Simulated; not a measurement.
# Tl8Sn4, a composed functional: a self-consistent calculation at fixed positions

Program: an electronic-structure code (development build), plane waves with its own PAW datasets. The cell is a known structure type with other elements put in, at an estimated volume. It was generated, and needn't be a real material.

## Input

Lengths are in Å, energies in eV and positions fractional. Keys for the starting density, mixing and convergence are left out.

```yaml
crystal:
  lattice:
    - [7.622604, 0.0, 0.0]
    - [0.0, 8.487581, 0.0]
    - [0.0, 0.0, 4.681685]
  atoms:
    - { symbol: Tl, position: [0.393, 0.0, 0.0] }
    - { symbol: Tl, position: [0.607, 0.0, 0.5] }
    - { symbol: Tl, position: [0.378, 0.5, 0.0] }
    - { symbol: Tl, position: [0.622, 0.5, 0.5] }
    - { symbol: Tl, position: [0.121, 0.225, 0.022] }
    - { symbol: Tl, position: [0.879, 0.775, 0.522] }
    - { symbol: Tl, position: [0.121, 0.775, 0.978] }
    - { symbol: Tl, position: [0.879, 0.225, 0.478] }
    - { symbol: Sn, position: [0.298, 0.275, 0.522] }
    - { symbol: Sn, position: [0.702, 0.725, 0.022] }
    - { symbol: Sn, position: [0.298, 0.725, 0.478] }
    - { symbol: Sn, position: [0.702, 0.275, 0.978] }
kpoints:
  mp_grid: { grid: [3, 2, 4], shift: [0.0, 0.0, 0.5] }
magnetization:
  spin_polarized: false
scf:
  occupations: { method: fermi_dirac }
  lower_state_search: "off"
hamiltonian:
  pseudopotentials: { kind: paw }
  xc: { exchange: { rpbe: 0.42, slater: 0.58 }, correlation: pbe }
basis:
  ecutwfc: 420
```

## Result

- Free energy: -113416.4433 eV per cell, -9451.3703 eV per atom (its zero depends on the PAW datasets)
- Energy extrapolated to zero smearing: -113416.3402 eV per cell
- Valence electrons: 160
- k-points at the start of the run: 8
- Spin: not polarised

Electrons near each atom are the smooth valence density's integral over a sphere (radii in Å: Tl 1.40, Sn 1.40). The spheres may overlap, only waves up to 11 Å⁻¹ are summed, and the values aren't ionic charges.

| Atom | Electrons |
|---|---|
| Tl 1 | 11.44 |
| Tl 2 | 11.44 |
| Tl 3 | 11.45 |
| Tl 4 | 11.45 |
| Tl 5 | 11.51 |
| Tl 6 | 11.51 |
| Tl 7 | 11.51 |
| Tl 8 | 11.51 |
| Sn 9 | 12.30 |
| Sn 10 | 12.30 |
| Sn 11 | 12.30 |
| Sn 12 | 12.30 |

Long-wave Fourier components of the smooth valence density, as its integral over the cell times exp(-iG·r), in electrons:

| h k l | d, Å | Re | Im |
|---|---|---|---|
| 0 1 0 | 8.488 | -0.65 | 0.00 |
| 1 0 0 | 7.623 | -16.3 | 0.00 |
| 1 1 0 | 5.671 | 5.67 | 0.00 |
| 1 -1 0 | 5.671 | 5.67 | 0.00 |
| 0 2 0 | 4.244 | -37.5 | 0.00 |
| 0 1 1 | 4.099 | 0.62 | 0.00 |
| 0 1 -1 | 4.099 | -0.62 | 0.00 |
| 1 0 1 | 3.989 | 0.00 | -9.72 |
| 1 0 -1 | 3.989 | 0.00 | -9.72 |
| 2 0 0 | 3.811 | -25.7 | 0.00 |
| 1 2 0 | 3.708 | -37.5 | 0.00 |
| 1 -2 0 | 3.708 | -37.5 | 0.00 |
| 1 1 1 | 3.610 | -4.74 | -7.87 |
| 1 1 -1 | 3.610 | 4.74 | -7.87 |

This state isn't known to be the ground state.
